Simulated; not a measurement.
# Cr2F6, a composed functional: a self-consistent calculation at fixed positions

Program: an electronic-structure code (development build), plane waves with its own PAW datasets. The cell is disordered. It was generated, and needn't be a real material.

## Input

Lengths are in Å, energies in eV and positions fractional. Keys for the starting density, mixing and convergence are left out.

```yaml
crystal:
  lattice:
    - [4.209263, -0.65927, 0.168603]
    - [-0.551041, 4.918847, 0.080358]
    - [0.408095, -0.137562, 4.520578]
  atoms:
    - { symbol: Cr, position: [0.361343, 0.757113, 0.353095] }
    - { symbol: Cr, position: [0.409814, 0.280037, 0.917335] }
    - { symbol: F, position: [0.982924, 0.424145, 0.703079] }
    - { symbol: F, position: [0.995718, 0.858614, 0.796366] }
    - { symbol: F, position: [0.908593, 0.575349, 0.071827] }
    - { symbol: F, position: [0.941748, 0.964826, 0.208007] }
    - { symbol: F, position: [0.785969, 0.064808, 0.602349] }
    - { symbol: F, position: [0.210363, 0.204608, 0.440155] }
kpoints:
  mp_grid: { grid: [5, 4, 4], shift: [0.5, 0.0, 0.5] }
magnetization:
  spin_polarized: false
scf:
  occupations: { method: cold, width: 0.0145 }
  lower_state_search: "off"
hamiltonian:
  pseudopotentials: { kind: paw }
  xc: { exchange: r2scan, correlation: pbe }
basis:
  ecutwfc: 500
```

## Result

- Free energy: -11601.1780 eV per cell, -1450.1472 eV per atom (its zero depends on the PAW datasets)
- Energy extrapolated to zero smearing: -11601.1780 eV per cell
- Valence electrons: 70
- k-points at the start of the run: 40
- Spin: not polarised

Electrons near each atom are the smooth valence density's integral over a sphere (radii in Å: Cr 1.40, F 0.96). The spheres may overlap, only waves up to 11 Å⁻¹ are summed, and the values aren't ionic charges.

| Atom | Electrons |
|---|---|
| Cr 1 | 12.39 |
| Cr 2 | 12.42 |
| F 3 | 6.68 |
| F 4 | 6.64 |
| F 5 | 6.66 |
| F 6 | 6.68 |
| F 7 | 6.66 |
| F 8 | 6.70 |

Long-wave Fourier components of the smooth valence density, as its integral over the cell times exp(-iG·r), in electrons:

| h k l | d, Å | Re | Im |
|---|---|---|---|
| 0 1 0 | 4.776 | 4.92 | -2.13 |
| 0 0 1 | 4.501 | -0.67 | 1.28 |
| 1 0 0 | 4.078 | 10.0 | -7.63 |
| 1 -1 0 | 3.603 | 4.87 | -2.27 |
| 0 1 1 | 3.294 | 4.26 | -5.79 |
| 0 1 -1 | 3.257 | -20.3 | 0.62 |
| 1 0 1 | 3.241 | -5.95 | 8.51 |
| 1 -1 1 | 2.972 | 12.3 | -18.0 |
| 1 0 -1 | 2.842 | 5.69 | -0.84 |
| 1 1 0 | 2.764 | -0.30 | 7.40 |
| 1 -1 -1 | 2.676 | 1.77 | -18.4 |
| 1 1 1 | 2.463 | -15.7 | 5.15 |
| 0 2 0 | 2.388 | -7.02 | 4.34 |
| 1 -2 0 | 2.346 | 14.9 | 17.0 |

This state isn't known to be the ground state.
